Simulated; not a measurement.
# HSr2Ir6Co, r2SCAN: a self-consistent calculation at fixed positions

Program: an electronic-structure code (development build), plane waves with its own PAW datasets. The cell is a known structure type with other elements put in, then strained and with its atoms displaced. It was generated, and needn't be a real material.

## Input

Lengths are in Å, energies in eV and positions fractional. Keys for the starting density, mixing and convergence are left out.

```yaml
crystal:
  lattice:
    - [0.074511, 4.206494, 4.143933]
    - [4.275075, 0.00207, 4.216373]
    - [4.238993, 4.242852, 0.038152]
  atoms:
    - { symbol: H, position: [0.042168, 0.98346, 0.001879] }
    - { symbol: Sr, position: [0.24601, 0.249914, 0.238014] }
    - { symbol: Sr, position: [0.707006, 0.740077, 0.771756] }
    - { symbol: Ir, position: [0.753837, 0.247519, 0.287882] }
    - { symbol: Ir, position: [0.286061, 0.700606, 0.253755] }
    - { symbol: Ir, position: [0.245248, 0.746122, 0.770386] }
    - { symbol: Ir, position: [0.787782, 0.238584, 0.729143] }
    - { symbol: Ir, position: [0.281042, 0.283102, 0.745686] }
    - { symbol: Ir, position: [0.773632, 0.745579, 0.244967] }
    - { symbol: Co, position: [0.500025, 0.495206, 0.507517] }
kpoints:
  mp_grid: { grid: [4, 4, 4], shift: [0.5, 0.0, 0.0] }
magnetization:
  spin_polarized: false
scf:
  occupations: { method: fermi_dirac, width: 0.089 }
  lower_state_search: "off"
hamiltonian:
  pseudopotentials: { kind: paw }
  xc: r2scan
basis:
  ecutwfc: 500
```

## Result

- Free energy: -83936.3307 eV per cell, -8393.6331 eV per atom (its zero depends on the PAW datasets)
- Energy extrapolated to zero smearing: -83936.1995 eV per cell
- Valence electrons: 140
- k-points at the start of the run: 32
- Spin: not polarised

Electrons near each atom are the smooth valence density's integral over a sphere (radii in Å: H 0.66, Sr 1.40, Ir 1.40, Co 1.39). The spheres may overlap, only waves up to 11 Å⁻¹ are summed, and the values aren't ionic charges.

| Atom | Electrons |
|---|---|
| H 1 | 0.60 |
| Sr 2 | 8.49 |
| Sr 3 | 8.49 |
| Ir 4 | 16.47 |
| Ir 5 | 16.48 |
| Ir 6 | 16.23 |
| Ir 7 | 16.18 |
| Ir 8 | 17.06 |
| Ir 9 | 16.13 |
| Co 10 | 21.63 |

Long-wave Fourier components of the smooth valence density, as its integral over the cell times exp(-iG·r), in electrons:

| h k l | d, Å | Re | Im |
|---|---|---|---|
| 1 1 1 | 4.895 | -18.4 | 1.60 |
| 0 1 0 | 4.892 | -21.2 | -0.67 |
| 0 0 1 | 4.836 | -16.2 | 0.79 |
| 1 0 0 | 4.780 | -15.6 | -0.35 |
| 1 0 1 | 4.223 | 27.4 | -6.11 |
| 0 1 1 | 4.218 | 27.1 | 8.68 |
| 1 1 0 | 4.160 | 28.8 | 4.12 |
| 1 2 1 | 3.002 | 3.66 | 14.8 |
| 1 1 2 | 2.999 | 3.13 | 1.54 |
| 0 1 -1 | 2.976 | 2.82 | 5.31 |
| 1 -1 0 | 2.971 | 4.03 | 7.29 |
| 2 1 1 | 2.951 | 3.92 | 11.1 |
| 1 0 -1 | 2.924 | 2.01 | -3.21 |
| 1 2 2 | 2.564 | -11.2 | 1.23 |

This state isn't known to be the ground state.
